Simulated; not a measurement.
# B2Ru3Er, r2SCAN +U: a self-consistent calculation at fixed positions

Program: an electronic-structure code (development build), plane waves with its own PAW datasets. The cell is strained, with displaced atoms. It was generated, and needn't be a real material.

## Input

Lengths are in Å, energies in eV and positions fractional. Keys for the starting density, mixing and convergence are left out.

```yaml
crystal:
  lattice:
    - [2.585148, 4.667047, -0.166069]
    - [-2.724899, 4.747732, -0.103354]
    - [-0.03461, -0.085842, 3.031623]
  atoms:
    - { symbol: B, position: [0.33061, 0.339989, 0.006447] }
    - { symbol: B, position: [0.68138, 0.670962, 0.983322] }
    - { symbol: Ru, position: [0.491847, 0.508083, 0.513789] }
    - { symbol: Ru, position: [0.491227, 0.991494, 0.500057] }
    - { symbol: Ru, position: [0.9992, 0.50945, 0.517369] }
    - { symbol: Er, position: [0.019883, 0.983019, 0.026721] }
kpoints:
  mp_grid: { grid: [4, 4, 6], shift: [0.0, 0.0, 0.0] }
magnetization:
  spin_polarized: true
scf:
  occupations: { method: tetrahedron }
hamiltonian:
  pseudopotentials: { kind: paw }
  xc: r2scan
  hubbard:
    projectors: all-electron-ortho-atomic
    sites:
      - { species: Er, l: f, u_eff: 7.44 }
      - { species: Ru, l: d, u_eff: 3.83 }
basis:
  ecutwfc: 500
```

## Result

- Free energy: -30076.4804 eV per cell, -5012.7467 eV per atom (its zero depends on the PAW datasets)
- Valence electrons: 76
- k-points at the start of the run: 52
- Spin: collinear
- Total spin moment of the cell: about -2.1 μB

Electrons near each atom are the smooth valence density's integral over a sphere (radii in Å: B 1.15, Ru 1.40, Er 1.40). The spheres may overlap, only waves up to 11 Å⁻¹ are summed, and the values aren't ionic charges. The spin moments are the program's own, from other spheres that don't overlap.

| Atom | Electrons | Spin moment, μB |
|---|---|---|
| B 1 | 3.18 | -0.05 |
| B 2 | 3.29 | -0.05 |
| Ru 3 | 15.69 | 0.41 |
| Ru 4 | 15.72 | 0.40 |
| Ru 5 | 15.84 | 0.40 |
| Er 6 | 19.92 | -3.16 |

Long-wave Fourier components of the smooth valence density, as its integral over the cell times exp(-iG·r), in electrons:

| h k l | d, Å | Re | Im |
|---|---|---|---|
| 1 1 0 | 4.700 | 2.82 | -0.86 |
| 0 1 0 | 4.684 | 2.77 | 4.12 |
| 1 0 0 | 4.561 | 2.99 | -3.45 |
| 0 0 1 | 3.027 | -12.3 | -0.38 |
| 1 2 0 | 2.736 | 6.69 | -1.07 |
| 2 1 0 | 2.662 | 6.30 | -0.78 |
| 1 -1 0 | 2.654 | 6.15 | -2.72 |
| 1 1 -1 | 2.614 | 20.0 | 2.74 |
| 1 0 -1 | 2.581 | 20.3 | 1.28 |
| 0 1 -1 | 2.551 | 19.5 | 3.79 |
| 0 1 1 | 2.534 | 19.4 | -3.72 |
| 1 1 1 | 2.481 | 19.1 | -2.04 |
| 1 0 1 | 2.467 | 18.7 | -2.58 |
| 2 2 0 | 2.350 | 33.1 | 0.49 |

This state isn't known to be the ground state. An open f shell has many self-consistent states, and a run often ends in a higher one.
